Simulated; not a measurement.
# Cd2Ge2Li4S8, r2SCAN: a self-consistent calculation at fixed positions

Program: an electronic-structure code (development build), plane waves with its own PAW datasets. The cell is disordered. It was generated, and needn't be a real material.

## Input

Lengths are in Å, energies in eV and positions fractional. Keys for the starting density, mixing and convergence are left out.

```yaml
crystal:
  lattice:
    - [7.133174, -2.385842, -0.876353]
    - [-0.033048, 7.513261, 0.525778]
    - [-1.124372, -0.52993, 7.097572]
  atoms:
    - { symbol: Cd, position: [0.73516, 0.303039, 0.16297] }
    - { symbol: Cd, position: [0.830406, 0.024535, 0.490827] }
    - { symbol: Ge, position: [0.268341, 0.374935, 0.664296] }
    - { symbol: Ge, position: [0.068709, 0.493144, 0.916918] }
    - { symbol: Li, position: [0.652434, 0.327634, 0.714571] }
    - { symbol: Li, position: [0.116643, 0.619575, 0.393319] }
    - { symbol: Li, position: [0.844812, 0.726329, 0.024693] }
    - { symbol: Li, position: [0.542859, 0.594003, 0.260046] }
    - { symbol: S, position: [0.886209, 0.101308, 0.91215] }
    - { symbol: S, position: [0.127788, 0.166855, 0.268144] }
    - { symbol: S, position: [0.497571, 0.958957, 0.851481] }
    - { symbol: S, position: [0.290805, 0.150967, 0.97442] }
    - { symbol: S, position: [0.104909, 0.84123, 0.713965] }
    - { symbol: S, position: [0.582052, 0.701779, 0.655685] }
    - { symbol: S, position: [0.371415, 0.004684, 0.477356] }
    - { symbol: S, position: [0.316989, 0.831695, 0.130084] }
kpoints:
  mp_grid: { grid: [3, 3, 3], shift: [0.0, 0.5, 0.0] }
magnetization:
  spin_polarized: false
scf:
  occupations: { method: fermi_dirac }
  lower_state_search: "off"
hamiltonian:
  pseudopotentials: { kind: paw }
  xc: r2scan
basis:
  ecutwfc: 500
```

## Result

- Free energy: -33205.9136 eV per cell, -2075.3696 eV per atom (its zero depends on the PAW datasets)
- Energy extrapolated to zero smearing: -33205.8090 eV per cell
- Valence electrons: 128
- k-points at the start of the run: 14
- Spin: not polarised

Electrons near each atom are the smooth valence density's integral over a sphere (radii in Å: Cd 1.40, Ge 1.40, Li 1.40, S 1.32). The spheres may overlap, only waves up to 11 Å⁻¹ are summed, and the values aren't ionic charges.

| Atom | Electrons |
|---|---|
| Cd 1 | 18.57 |
| Cd 2 | 18.48 |
| Ge 3 | 12.45 |
| Ge 4 | 12.46 |
| Li 5 | 2.35 |
| Li 6 | 2.32 |
| Li 7 | 2.31 |
| Li 8 | 2.28 |
| S 9 | 5.08 |
| S 10 | 4.99 |
| S 11 | 4.97 |
| S 12 | 4.98 |
| S 13 | 5.03 |
| S 14 | 5.08 |
| S 15 | 4.95 |
| S 16 | 5.07 |

Long-wave Fourier components of the smooth valence density, as the integral over the cell of the density times exp(-iG·r), in electrons:

| h k l | d, Å | Re | Im |
|---|---|---|---|
| 0 1 0 | 7.091 | 8.42 | -23.1 |
| 0 0 1 | 6.971 | 1.86 | 6.11 |
| 1 0 0 | 6.925 | 11.7 | 4.86 |
| 1 -1 0 | 6.084 | -11.7 | 17.4 |
| 1 0 -1 | 5.684 | -16.2 | -5.12 |
| 0 1 -1 | 5.208 | -9.95 | -0.92 |
| 1 -1 -1 | 4.957 | -13.4 | -29.6 |
| 0 1 1 | 4.764 | -28.0 | -10.5 |
| 1 0 1 | 4.389 | 22.1 | -1.24 |
| 1 1 0 | 4.285 | 7.43 | 9.14 |
| 1 -1 1 | 4.285 | -35.9 | -3.43 |
| 1 1 -1 | 4.050 | 8.37 | 7.81 |
| 1 -2 0 | 3.703 | 7.02 | 2.40 |
| 2 -1 0 | 3.631 | -6.17 | 1.72 |

This state isn't known to be the ground state.
